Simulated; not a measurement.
# S2Pr2F2, CAM-B3LYP: a self-consistent calculation at fixed positions

Program: an electronic-structure code (development build), plane waves with its own PAW datasets. The cell matches entry 1525876 of the Crystallography Open Database, at 0.995 times its volume per atom.

## Input

Lengths are in Å, energies in eV and positions fractional. Keys for the starting density, mixing and convergence are left out.

```yaml
crystal:
  lattice:
    - [3.950553, 0.0, 0.0]
    - [0.0, 3.950553, 0.0]
    - [0.0, 0.0, 6.911496]
  atoms:
    - { symbol: S, position: [0.25, 0.25, 0.6485] }
    - { symbol: S, position: [0.75, 0.75, 0.3515] }
    - { symbol: Pr, position: [0.25, 0.25, 0.231] }
    - { symbol: Pr, position: [0.75, 0.75, 0.769] }
    - { symbol: F, position: [0.75, 0.25, 0.0] }
    - { symbol: F, position: [0.25, 0.75, 0.0] }
kpoints:
  mp_grid: { grid: [3, 3, 2], shift: [0, 0, 0] }
magnetization:
  spin_polarized: false
scf:
  occupations: { method: gaussian, width: 0.1288 }
hamiltonian:
  pseudopotentials: { kind: paw }
  xc: cam_b3lyp
basis:
  ecutwfc: 420
```

## Result

The hybrid ran on the mesh above. Its free energy and density were then corrected to a 5×5×3 mesh, by adding the change that a BLYP run showed between the two meshes.

- Free energy: -17362.7782 eV per cell, -2893.7964 eV per atom (its zero depends on the PAW datasets)
- Valence electrons: 52
- Spin: not polarised

Electrons near each atom are the smooth valence density's integral over a sphere (radii in Å: S 1.32, Pr 1.40, F 0.96). The spheres may overlap, only waves up to 11 Å⁻¹ are summed, and the values aren't ionic charges.

| Atom | Electrons |
|---|---|
| S 1 | 5.51 |
| S 2 | 5.51 |
| Pr 3 | 10.23 |
| Pr 4 | 10.23 |
| F 5 | 6.76 |
| F 6 | 6.76 |

Long-wave Fourier components of the smooth valence density, as its integral over the cell times exp(-iG·r), in electrons:

| h k l | d, Å | Re | Im |
|---|---|---|---|
| 0 0 1 | 6.912 | 9.65 | 0.00 |
| 0 0 2 | 3.456 | -3.15 | 0.00 |
| 0 1 1 | 3.430 | -7.62 | 0.00 |
| 0 1 -1 | 3.430 | 7.62 | 0.00 |
| 1 0 1 | 3.430 | -7.62 | 0.00 |
| 1 0 -1 | 3.430 | 7.62 | 0.00 |
| 1 1 0 | 2.793 | -4.21 | 0.00 |
| 1 -1 0 | 2.793 | 4.21 | 0.00 |
| 0 1 2 | 2.601 | -5.99 | 0.00 |
| 0 1 -2 | 2.601 | 5.99 | 0.00 |
| 1 0 2 | 2.601 | -5.99 | 0.00 |
| 1 0 -2 | 2.601 | 5.99 | 0.00 |
| 1 1 1 | 2.590 | 11.5 | 0.00 |
| 1 1 -1 | 2.590 | 11.5 | 0.00 |

This state isn't known to be the ground state.
